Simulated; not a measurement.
# IBi2TaO4, r2SCAN: a self-consistent calculation at fixed positions

Program: an electronic-structure code (development build), plane waves with its own PAW datasets. The cell is a known structure type with other elements put in, at an estimated volume. It was generated, and needn't be a real material.

## Input

Lengths are in Å, energies in eV and positions fractional. Keys for the starting density, mixing and convergence are left out.

```yaml
crystal:
  lattice:
    - [3.805132, 0.0, 0.0]
    - [0.0, 3.805132, 0.0]
    - [0.0, 0.0, 9.332458]
  atoms:
    - { symbol: I, position: [0.0, 0.0, 0.5] }
    - { symbol: Bi, position: [0.5, 0.5, 0.7416] }
    - { symbol: Bi, position: [0.5, 0.5, 0.2584] }
    - { symbol: Ta, position: [0.0, 0.0, 0.0] }
    - { symbol: O, position: [0.5, 0.0, 0.858] }
    - { symbol: O, position: [0.0, 0.5, 0.858] }
    - { symbol: O, position: [0.5, 0.0, 0.142] }
    - { symbol: O, position: [0.0, 0.5, 0.142] }
kpoints:
  mp_grid: { grid: [5, 5, 2], shift: [0.5, 0.5, 0.5] }
magnetization:
  spin_polarized: false
scf:
  occupations: { method: fermi_dirac }
  lower_state_search: "off"
hamiltonian:
  pseudopotentials: { kind: paw }
  xc: r2scan
basis:
  ecutwfc: 500
```

## Result

- Free energy: -44568.8419 eV per cell, -5571.1052 eV per atom (its zero depends on the PAW datasets)
- Energy extrapolated to zero smearing: -44568.7317 eV per cell
- Valence electrons: 84
- k-points at the start of the run: 6
- Spin: not polarised

Electrons near each atom are the smooth valence density's integral over a sphere (radii in Å: I 1.40, Bi 1.40, Ta 1.40, O 0.95). The spheres may overlap, only waves up to 11 Å⁻¹ are summed, and the values aren't ionic charges.

| Atom | Electrons |
|---|---|
| I 1 | 15.17 |
| Bi 2 | 12.84 |
| Bi 3 | 12.84 |
| Ta 4 | 10.89 |
| O 5 | 5.75 |
| O 6 | 5.75 |
| O 7 | 5.75 |
| O 8 | 5.75 |

Long-wave Fourier components of the smooth valence density, as its integral over the cell times exp(-iG·r), in electrons:

| h k l | d, Å | Re | Im |
|---|---|---|---|
| 0 0 1 | 9.332 | 9.11 | 0.00 |
| 0 0 2 | 4.666 | -3.51 | 0.00 |
| 0 1 0 | 3.805 | 0.89 | 0.00 |
| 1 0 0 | 3.805 | 0.89 | 0.00 |
| 0 1 1 | 3.523 | -2.80 | 0.00 |
| 0 1 -1 | 3.523 | -2.80 | 0.00 |
| 1 0 1 | 3.523 | -2.80 | 0.00 |
| 1 0 -1 | 3.523 | -2.80 | 0.00 |
| 0 0 3 | 3.111 | -17.4 | 0.00 |
| 0 1 2 | 2.949 | 31.7 | 0.00 |
| 0 1 -2 | 2.949 | 31.7 | 0.00 |
| 1 0 2 | 2.949 | 31.7 | 0.00 |
| 1 0 -2 | 2.949 | 31.7 | 0.00 |
| 1 1 0 | 2.691 | 12.0 | 0.00 |

This state isn't known to be the ground state.
